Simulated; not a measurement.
# La2GeMgO6, a composed functional +U: a self-consistent calculation at fixed positions

Program: an electronic-structure code (development build), plane waves with its own PAW datasets. The cell is strained, with displaced atoms. It was generated, and needn't be a real material.

## Input

Lengths are in Å, energies in eV and positions fractional. Keys for the starting density, mixing and convergence are left out.

```yaml
crystal:
  lattice:
    - [2.688655, 1.414446, 4.158852]
    - [-2.780468, 1.503813, 4.183801]
    - [0.031487, -3.332267, 4.319603]
  atoms:
    - { symbol: La, position: [0.766332, 0.7649, 0.734897] }
    - { symbol: Ge, position: [0.495339, 0.523019, 0.492022] }
    - { symbol: Mg, position: [0.006047, 0.978281, 0.021391] }
    - { symbol: O, position: [0.734086, 0.216404, 0.782889] }
    - { symbol: O, position: [0.758566, 0.679707, 0.274185] }
    - { symbol: O, position: [0.268856, 0.812786, 0.661974] }
    - { symbol: O, position: [0.189571, 0.309438, 0.734344] }
    - { symbol: O, position: [0.744996, 0.192732, 0.321705] }
    - { symbol: O, position: [0.32729, 0.778464, 0.228835] }
    - { symbol: La, position: [0.233541, 0.246697, 0.253921] }
kpoints:
  mp_grid: { grid: [4, 4, 4], shift: [0.5, 0.5, 0.5] }
magnetization:
  spin_polarized: false
scf:
  occupations: { method: fermi_dirac }
  lower_state_search: "off"
hamiltonian:
  pseudopotentials: { kind: paw }
  xc: { exchange: { slater: 0.3, rpw86: 0.7 }, correlation: lyp }
  hubbard:
    projectors: all-electron-ortho-atomic
    sites:
      - { species: La, l: d, u_eff: 2.55 }
      - { species: O, l: p, u_eff: 6.67 }
basis:
  ecutwfc: 420
```

## Result

- Free energy: -22018.3772 eV per cell, -2201.8377 eV per atom (its zero depends on the PAW datasets)
- Energy extrapolated to zero smearing: -22018.3772 eV per cell
- Valence electrons: 82
- k-points at the start of the run: 32
- Spin: not polarised

Electrons near each atom are the smooth valence density's integral over a sphere (radii in Å: La 1.40, Ge 1.40, Mg 1.40, O 0.95). The spheres may overlap, only waves up to 11 Å⁻¹ are summed, and the values aren't ionic charges.

| Atom | Electrons |
|---|---|
| La 1 | 8.14 |
| Ge 2 | 15.79 |
| Mg 3 | 10.14 |
| O 4 | 5.86 |
| O 5 | 6.12 |
| O 6 | 5.96 |
| O 7 | 5.87 |
| O 8 | 5.91 |
| O 9 | 6.01 |
| La 10 | 8.14 |

Eigenvalues of the Hubbard occupation matrices (for one spin):

- La 1 5d: 0.11 0.13 0.14 0.15 0.15
- O 4 2p: 0.84 0.88 0.89
- O 5 2p: 0.85 0.90 0.90
- O 6 2p: 0.83 0.88 0.89
- O 7 2p: 0.82 0.88 0.89
- O 8 2p: 0.84 0.88 0.89
- O 9 2p: 0.83 0.88 0.90
- La 10 5d: 0.12 0.13 0.13 0.15 0.16

Long-wave Fourier components of the smooth valence density, as its integral over the cell times exp(-iG·r), in electrons:

| h k l | d, Å | Re | Im |
|---|---|---|---|
| 0 0 1 | 4.570 | -8.70 | -1.95 |
| 0 1 0 | 4.466 | -0.33 | 2.41 |
| 1 0 0 | 4.332 | -3.21 | 0.47 |
| 1 1 1 | 4.214 | -8.65 | 1.02 |
| 1 0 1 | 3.873 | 16.3 | 2.89 |
| 0 1 1 | 3.837 | 17.4 | -1.49 |
| 1 1 0 | 3.702 | 15.8 | -4.20 |
| 0 1 -1 | 2.794 | 12.3 | -1.74 |
| 1 -1 0 | 2.733 | 12.5 | 3.56 |
| 1 1 2 | 2.718 | 15.2 | 1.98 |
| 1 0 -1 | 2.715 | 14.3 | -1.87 |
| 1 2 1 | 2.615 | 13.3 | -4.17 |
| 2 1 1 | 2.571 | 15.4 | -1.22 |
| 1 0 2 | 2.385 | -12.2 | -3.63 |

This state isn't known to be the ground state.
